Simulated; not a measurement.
# Ta2O6Ag2, PBE: a self-consistent calculation at fixed positions

Program: an electronic-structure code (development build), plane waves with its own PAW datasets. The cell is strained, with displaced atoms. It was generated, and needn't be a real material.

## Input

Lengths are in Å, energies in eV and positions fractional. Keys for the starting density, mixing and convergence are left out.

```yaml
crystal:
  lattice:
    - [5.415987, -0.054362, -0.012058]
    - [-2.755073, 4.8201, -0.084622]
    - [0.021413, -3.281847, 4.873104]
  atoms:
    - { symbol: Ta, position: [0.982466, 0.9849, 0.028945] }
    - { symbol: Ta, position: [0.490971, 0.01057, 0.483333] }
    - { symbol: O, position: [0.816905, 0.4899, 0.74346] }
    - { symbol: O, position: [0.228799, 0.059057, 0.760131] }
    - { symbol: O, position: [0.727368, 0.937135, 0.753932] }
    - { symbol: O, position: [0.742487, 0.917989, 0.252961] }
    - { symbol: O, position: [0.182537, 0.46829, 0.249367] }
    - { symbol: O, position: [0.279264, 0.045061, 0.240018] }
    - { symbol: Ag, position: [0.252547, 0.499895, 0.747589] }
    - { symbol: Ag, position: [0.783015, 0.5255, 0.260727] }
kpoints:
  mp_grid: { grid: [4, 5, 4], shift: [0.5, 0.5, 0.5] }
magnetization:
  spin_polarized: false
scf:
  occupations: { method: fermi_dirac }
  lower_state_search: "off"
hamiltonian:
  pseudopotentials: { kind: paw }
  xc: pbe
basis:
  ecutwfc: 420
```

## Result

- Free energy: -38453.2626 eV per cell, -3845.3263 eV per atom (its zero depends on the PAW datasets)
- Energy extrapolated to zero smearing: -38453.2625 eV per cell
- Valence electrons: 100
- k-points at the start of the run: 40
- Spin: not polarised

Electrons near each atom are the smooth valence density's integral over a sphere (radii in Å: Ta 1.40, O 0.95, Ag 1.40). The spheres may overlap, only waves up to 11 Å⁻¹ are summed, and the values aren't ionic charges.

| Atom | Electrons |
|---|---|
| Ta 1 | 12.32 |
| Ta 2 | 11.40 |
| O 3 | 5.77 |
| O 4 | 5.63 |
| O 5 | 5.66 |
| O 6 | 5.83 |
| O 7 | 5.75 |
| O 8 | 5.86 |
| Ag 9 | 17.89 |
| Ag 10 | 17.88 |

Long-wave Fourier components of the smooth valence density, as its integral over the cell times exp(-iG·r), in electrons:

| h k l | d, Å | Re | Im |
|---|---|---|---|
| 0 0 1 | 4.810 | -0.85 | -2.49 |
| 0 1 -1 | 4.597 | -0.81 | 3.72 |
| 1 -1 0 | 4.497 | 2.84 | -0.47 |
| 1 0 0 | 4.418 | 6.03 | 0.21 |
| 1 -1 1 | 3.996 | -4.57 | 1.60 |
| 1 0 -1 | 3.963 | -4.21 | 2.66 |
| 0 1 0 | 3.924 | -4.28 | 2.42 |
| 0 1 -2 | 2.934 | 29.1 | -0.28 |
| 1 -1 -1 | 2.855 | 29.3 | 1.17 |
| 1 0 1 | 2.826 | 27.6 | -2.58 |
| 1 -2 1 | 2.775 | 25.2 | 3.00 |
| 1 1 -1 | 2.727 | 26.3 | -4.62 |
| 2 -1 0 | 2.708 | 24.7 | -2.33 |
| 1 -1 2 | 2.483 | -0.87 | -3.47 |

This state isn't known to be the ground state.
